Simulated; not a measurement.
# Sn2P2Sr, r2SCAN: a self-consistent calculation at fixed positions

Program: an electronic-structure code (development build), plane waves with its own PAW datasets. The cell is a known structure type with other elements put in, then strained and with its atoms displaced. It was generated, and needn't be a real material.

## Input

Lengths are in Å, energies in eV and positions fractional. Keys for the starting density, mixing and convergence are left out.

```yaml
crystal:
  lattice:
    - [2.125806, 3.681087, -0.000684]
    - [-2.020315, 3.620182, 0.077631]
    - [-0.201133, -2.339608, 8.813568]
  atoms:
    - { symbol: Sn, position: [0.049997, 0.988142, 0.030166] }
    - { symbol: Sn, position: [0.621645, 0.56857, 0.717315] }
    - { symbol: P, position: [0.329803, 0.33785, 0.146297] }
    - { symbol: P, position: [0.205048, 0.217183, 0.566526] }
    - { symbol: Sr, position: [0.814083, 0.768141, 0.350919] }
kpoints:
  mp_grid: { grid: [5, 5, 2], shift: [0.5, 0.0, 0.5] }
magnetization:
  spin_polarized: false
scf:
  occupations: { method: fermi_dirac, width: 0.119 }
  lower_state_search: "off"
hamiltonian:
  pseudopotentials: { kind: paw }
  xc: r2scan
basis:
  ecutwfc: 500
```

## Result

- Free energy: -17152.5331 eV per cell, -3430.5066 eV per atom (its zero depends on the PAW datasets)
- Energy extrapolated to zero smearing: -17152.5079 eV per cell
- Valence electrons: 48
- k-points at the start of the run: 25
- Spin: not polarised

Electrons near each atom are the smooth valence density's integral over a sphere (radii in Å: Sn 1.40, P 1.39, Sr 1.40). The spheres may overlap, only waves up to 11 Å⁻¹ are summed, and the values aren't ionic charges.

| Atom | Electrons |
|---|---|
| Sn 1 | 12.32 |
| Sn 2 | 12.08 |
| P 3 | 4.74 |
| P 4 | 4.46 |
| Sr 5 | 8.12 |

Long-wave Fourier components of the smooth valence density, as its integral over the cell times exp(-iG·r), in electrons:

| h k l | d, Å | Re | Im |
|---|---|---|---|
| 0 0 1 | 8.833 | 3.45 | 1.35 |
| 0 0 2 | 4.417 | -0.53 | -7.06 |
| 1 0 0 | 3.604 | 3.87 | 4.03 |
| 1 1 -1 | 3.604 | -0.19 | -5.30 |
| 0 1 0 | 3.546 | 0.67 | 5.43 |
| 1 0 -1 | 3.539 | 10.9 | 2.50 |
| 1 1 0 | 3.538 | 4.06 | -6.96 |
| 0 1 -1 | 3.399 | 8.96 | 6.65 |
| 0 1 1 | 3.192 | 8.54 | -10.8 |
| 1 1 -2 | 3.167 | 10.4 | 9.54 |
| 1 0 1 | 3.167 | 3.64 | -13.7 |
| 1 0 -2 | 3.038 | 18.6 | -11.3 |
| 1 1 1 | 3.037 | 21.3 | 5.03 |
| 0 0 3 | 2.944 | 13.4 | -11.2 |

This state isn't known to be the ground state.
